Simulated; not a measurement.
# F6Cr2, r2SCAN: a self-consistent calculation at fixed positions

Program: an electronic-structure code (development build), plane waves with its own PAW datasets. The cell is a known structure type with other elements put in, at an estimated volume. It was generated, and needn't be a real material.

## Input

Lengths are in Å, energies in eV and positions fractional. Keys for the starting density, mixing and convergence are left out.

```yaml
crystal:
  lattice:
    - [5.393916, 0.0, 0.0]
    - [-2.696958, 1.557086, 4.513992]
    - [-2.696958, -4.671269, 0.0]
  atoms:
    - { symbol: F, position: [0.0603, 0.75, 0.25] }
    - { symbol: F, position: [0.9397, 0.75, 0.6897] }
    - { symbol: F, position: [0.5, 0.75, 0.8103] }
    - { symbol: F, position: [0.9397, 0.25, 0.75] }
    - { symbol: F, position: [0.0603, 0.25, 0.3103] }
    - { symbol: F, position: [0.5, 0.25, 0.1897] }
    - { symbol: Cr, position: [0.0, 0.0, 0.0] }
    - { symbol: Cr, position: [0.0, 0.5, 0.5] }
kpoints:
  mp_grid: { grid: [5, 4, 4], shift: [0.0, 0.5, 0.0] }
magnetization:
  spin_polarized: false
scf:
  occupations: { method: fermi_dirac }
  lower_state_search: "off"
hamiltonian:
  pseudopotentials: { kind: paw }
  xc: r2scan
basis:
  ecutwfc: 500
```

## Result

- Free energy: -11625.7057 eV per cell, -1453.2132 eV per atom (its zero depends on the PAW datasets)
- Energy extrapolated to zero smearing: -11625.4930 eV per cell
- Valence electrons: 70
- k-points at the start of the run: 40
- Spin: not polarised

Electrons near each atom are the smooth valence density's integral over a sphere (radii in Å: F 0.96, Cr 1.40). The spheres may overlap, only waves up to 11 Å⁻¹ are summed, and the values aren't ionic charges.

| Atom | Electrons |
|---|---|
| F 1 | 6.74 |
| F 2 | 6.74 |
| F 3 | 6.74 |
| F 4 | 6.74 |
| F 5 | 6.74 |
| F 6 | 6.74 |
| Cr 7 | 13.80 |
| Cr 8 | 13.80 |

Long-wave Fourier components of the smooth valence density, as its integral over the cell times exp(-iG·r), in electrons:

| h k l | d, Å | Re | Im |
|---|---|---|---|
| 1 0 0 | 3.845 | 31.2 | 0.00 |
| 0 1 -1 | 3.845 | 31.2 | 0.00 |
| 1 -1 -1 | 3.845 | 31.2 | 0.00 |
| 1 1 -1 | 2.741 | 8.34 | 0.00 |
| 1 -2 0 | 2.741 | 8.34 | 0.00 |
| 0 1 1 | 2.741 | 8.34 | 0.00 |
| 1 0 -2 | 2.697 | 5.45 | 0.00 |
| 1 -1 1 | 2.697 | 5.45 | 0.00 |
| 2 -1 -1 | 2.697 | 5.45 | 0.00 |
| 1 1 -2 | 2.315 | -13.1 | 0.00 |
| 2 0 -1 | 2.315 | 13.1 | 0.00 |
| 2 -2 -1 | 2.315 | -13.1 | 0.00 |
| 1 0 1 | 2.315 | -13.1 | 0.00 |
| 1 -2 1 | 2.315 | 13.1 | 0.00 |

This state isn't known to be the ground state.
